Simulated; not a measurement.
# Si4Al4, PBE: a self-consistent calculation at fixed positions

Program: an electronic-structure code (development build), plane waves with its own PAW datasets. The system is an isolated atom, molecule or cluster in a periodic box.

## Input

Lengths are in Å, energies in eV and positions fractional. Keys for the starting density, mixing and convergence are left out.

```yaml
crystal:
  lattice:
    - [16.180891, 0.0, 0.0]
    - [0.0, 16.180891, 0.0]
    - [0.0, 0.0, 16.180891]
  atoms:
    - { symbol: Si, position: [0.372440156, 0.426350389, 0.548059476] }
    - { symbol: Al, position: [0.372440156, 0.426350389, 0.385011614] }
    - { symbol: Si, position: [0.627564947, 0.426350389, 0.548059476] }
    - { symbol: Al, position: [0.627564947, 0.426350389, 0.385011614] }
    - { symbol: Si, position: [0.5, 0.5, 0.336952138] }
    - { symbol: Si, position: [0.500002551, 0.647294804, 0.548059476] }
    - { symbol: Al, position: [0.5, 0.5, 0.5] }
    - { symbol: Al, position: [0.500002551, 0.647294804, 0.385011614] }
kpoints:
  mp_grid: { grid: [1, 1, 1], shift: [0.0, 0.0, 0.0] }
magnetization:
  spin_polarized: false
scf:
  occupations: { method: gaussian, width: 0.1576 }
  lower_state_search: "off"
hamiltonian:
  pseudopotentials: { kind: paw }
  xc: pbe
basis:
  ecutwfc: 420
```

## Result

- Free energy: -4680.7623 eV per cell, -585.0953 eV per atom (its zero depends on the PAW datasets)
- Energy extrapolated to zero smearing: -4680.6734 eV per cell
- Valence electrons: 28
- k-points at the start of the run: 1
- Spin: not polarised

Electrons near each atom are the smooth valence density's integral over a sphere (radii in Å: Si 1.40, Al 1.40). The spheres may overlap, only waves up to 11 Å⁻¹ are summed, and the values aren't ionic charges.

| Atom | Electrons |
|---|---|
| Si 1 | 2.83 |
| Al 2 | 1.78 |
| Si 3 | 2.83 |
| Al 4 | 1.78 |
| Si 5 | 3.20 |
| Si 6 | 2.83 |
| Al 7 | 2.19 |
| Al 8 | 1.78 |

Long-wave Fourier components of the smooth valence density, as its integral over the cell times exp(-iG·r), in electrons:

| h k l | d, Å | Re | Im |
|---|---|---|---|
| 0 0 1 | 16.181 | -22.2 | -5.24 |
| 0 1 0 | 16.181 | -22.5 | -0.63 |
| 1 0 0 | 16.181 | -22.5 | 0.00 |
| 0 1 1 | 11.442 | 17.7 | 5.16 |
| 0 1 -1 | 11.442 | 17.7 | -4.11 |
| 1 0 1 | 11.442 | 17.7 | 4.64 |
| 1 0 -1 | 11.442 | 17.7 | -4.64 |
| 1 1 0 | 11.442 | 18.0 | -1.14 |
| 1 -1 0 | 11.442 | 18.0 | 1.14 |
| 1 1 1 | 9.342 | -14.1 | -3.19 |
| 1 1 -1 | 9.342 | -13.9 | 5.07 |
| 1 -1 1 | 9.342 | -13.9 | -5.07 |
| 1 -1 -1 | 9.342 | -14.1 | 3.19 |
| 0 0 2 | 8.090 | 10.1 | 4.07 |

This state isn't known to be the ground state.
